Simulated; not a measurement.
# PLiS4Zn, PBE: a self-consistent calculation at fixed positions

Program: an electronic-structure code (development build), plane waves with its own PAW datasets. The cell is disordered. It was generated, and needn't be a real material.

## Input

Lengths are in Å, energies in eV and positions fractional. Keys for the starting density, mixing and convergence are left out.

```yaml
crystal:
  lattice:
    - [5.696877, 0.693369, 0.197392]
    - [-0.014423, 5.092459, -1.196871]
    - [0.722327, 0.322476, 5.046826]
  atoms:
    - { symbol: P, position: [0.942821, 0.672115, 0.797139] }
    - { symbol: Li, position: [0.188868, 0.655728, 0.240179] }
    - { symbol: S, position: [0.691028, 0.143927, 0.719378] }
    - { symbol: S, position: [0.230727, 0.113032, 0.992902] }
    - { symbol: S, position: [0.146829, 0.188284, 0.522233] }
    - { symbol: S, position: [0.591485, 0.208989, 0.249507] }
    - { symbol: Zn, position: [0.485156, 0.650165, 0.666162] }
kpoints:
  mp_grid: { grid: [3, 4, 4], shift: [0.5, 0.0, 0.0] }
magnetization:
  spin_polarized: false
scf:
  occupations: { method: fermi_dirac }
  lower_state_search: "off"
hamiltonian:
  pseudopotentials: { kind: paw }
  xc: pbe
basis:
  ecutwfc: 420
```

## Result

- Free energy: -7884.4608 eV per cell, -1126.3515 eV per atom (its zero depends on the PAW datasets)
- Energy extrapolated to zero smearing: -7884.3959 eV per cell
- Valence electrons: 44
- k-points at the start of the run: 26
- Spin: not polarised

Electrons near each atom are the smooth valence density's integral over a sphere (radii in Å: P 1.39, Li 1.40, S 1.32, Zn 1.40). The spheres may overlap, only waves up to 11 Å⁻¹ are summed, and the values aren't ionic charges.

| Atom | Electrons |
|---|---|
| P 1 | 3.95 |
| Li 2 | 2.41 |
| S 3 | 4.99 |
| S 4 | 5.03 |
| S 5 | 5.01 |
| S 6 | 5.00 |
| Zn 7 | 10.83 |

Long-wave Fourier components of the smooth valence density, as the integral over the cell of the density times exp(-iG·r), in electrons:

| h k l | d, Å | Re | Im |
|---|---|---|---|
| 1 0 0 | 5.590 | -8.35 | -3.35 |
| 0 1 0 | 5.108 | -0.04 | -1.51 |
| 0 0 1 | 4.933 | -4.77 | 10.5 |
| 1 0 1 | 4.140 | 1.22 | -5.19 |
| 1 1 0 | 4.068 | 4.47 | -3.17 |
| 0 1 -1 | 3.939 | 10.7 | 1.69 |
| 1 -1 0 | 3.531 | 2.40 | 3.21 |
| 1 0 -1 | 3.374 | 6.17 | 4.12 |
| 1 -1 1 | 3.304 | -9.61 | -1.97 |
| 0 1 1 | 3.255 | -3.45 | -4.83 |
| 1 1 -1 | 3.142 | -10.3 | 0.38 |
| 1 1 1 | 3.135 | 3.00 | 6.00 |
| 2 0 0 | 2.795 | 4.17 | -5.13 |
| 2 0 1 | 2.676 | -8.26 | 7.40 |

This state isn't known to be the ground state.
